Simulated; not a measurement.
# Y2Sb2, HSE06: a self-consistent calculation at fixed positions

Program: an electronic-structure code (development build), plane waves with its own PAW datasets. The cell is a crystal's, with a point defect. It was generated, and needn't be a real material.

## Input

Lengths are in Å, energies in eV and positions fractional. Keys for the starting density, mixing and convergence are left out.

```yaml
crystal:
  lattice:
    - [-3.045972, 0.038458, 3.077219]
    - [3.122217, -0.13669, 3.153464]
    - [-0.175148, 6.087284, -0.098232]
  atoms:
    - { symbol: "Y", position: [0.999599, 0.010591, 0.001165] }
    - { symbol: Sb, position: [0.52937, 0.500121, 0.467752] }
    - { symbol: "Y", position: [0.008729, 0.004135, 0.499945] }
    - { symbol: Sb, position: [0.452761, 0.534711, 0.97655] }
kpoints:
  mp_grid: { grid: [3, 3, 2], shift: [0, 0, 0] }
magnetization:
  spin_polarized: false
scf:
  occupations: { method: fermi_dirac }
hamiltonian:
  pseudopotentials: { kind: paw }
  xc: hse06
basis:
  ecutwfc: 420
```

## Result

The hybrid ran on the mesh above. Its free energy and density were then corrected to a 4×4×3 mesh, by adding the change that a PBE run showed between the two meshes.

- Free energy: -20681.0749 eV per cell, -5170.2687 eV per atom (its zero depends on the PAW datasets)
- Valence electrons: 52
- k-points at the start of the run: 10
- Spin: not polarised

Electrons near each atom are the smooth valence density's integral over a sphere (radii in Å: Y 1.40, Sb 1.40). The spheres may overlap, only waves up to 11 Å⁻¹ are summed, and the values aren't ionic charges.

| Atom | Electrons |
|---|---|
| Y 1 | 8.94 |
| Sb 2 | 13.21 |
| Y 3 | 8.92 |
| Sb 4 | 13.23 |

Long-wave Fourier components of the smooth valence density, as its integral over the cell times exp(-iG·r), in electrons:

| h k l | d, Å | Re | Im |
|---|---|---|---|
| 0 0 1 | 6.078 | 0.13 | -0.78 |
| 0 1 0 | 4.431 | -7.91 | 1.83 |
| 1 0 0 | 4.329 | -7.43 | -1.64 |
| 0 1 -1 | 3.692 | 0.47 | 1.43 |
| 1 0 1 | 3.557 | 1.00 | -3.91 |
| 1 0 -1 | 3.496 | -0.62 | -4.92 |
| 0 1 1 | 3.478 | -0.19 | 2.43 |
| 1 1 0 | 3.114 | 28.9 | -1.76 |
| 1 -1 0 | 3.080 | 27.4 | 3.00 |
| 0 0 2 | 3.039 | 27.6 | 6.20 |
| 1 -1 1 | 2.812 | -1.78 | 5.42 |
| 1 1 -1 | 2.806 | 0.62 | 2.71 |
| 1 1 1 | 2.737 | -0.18 | 1.72 |
| 1 -1 -1 | 2.687 | 0.02 | 6.38 |

This state isn't known to be the ground state.
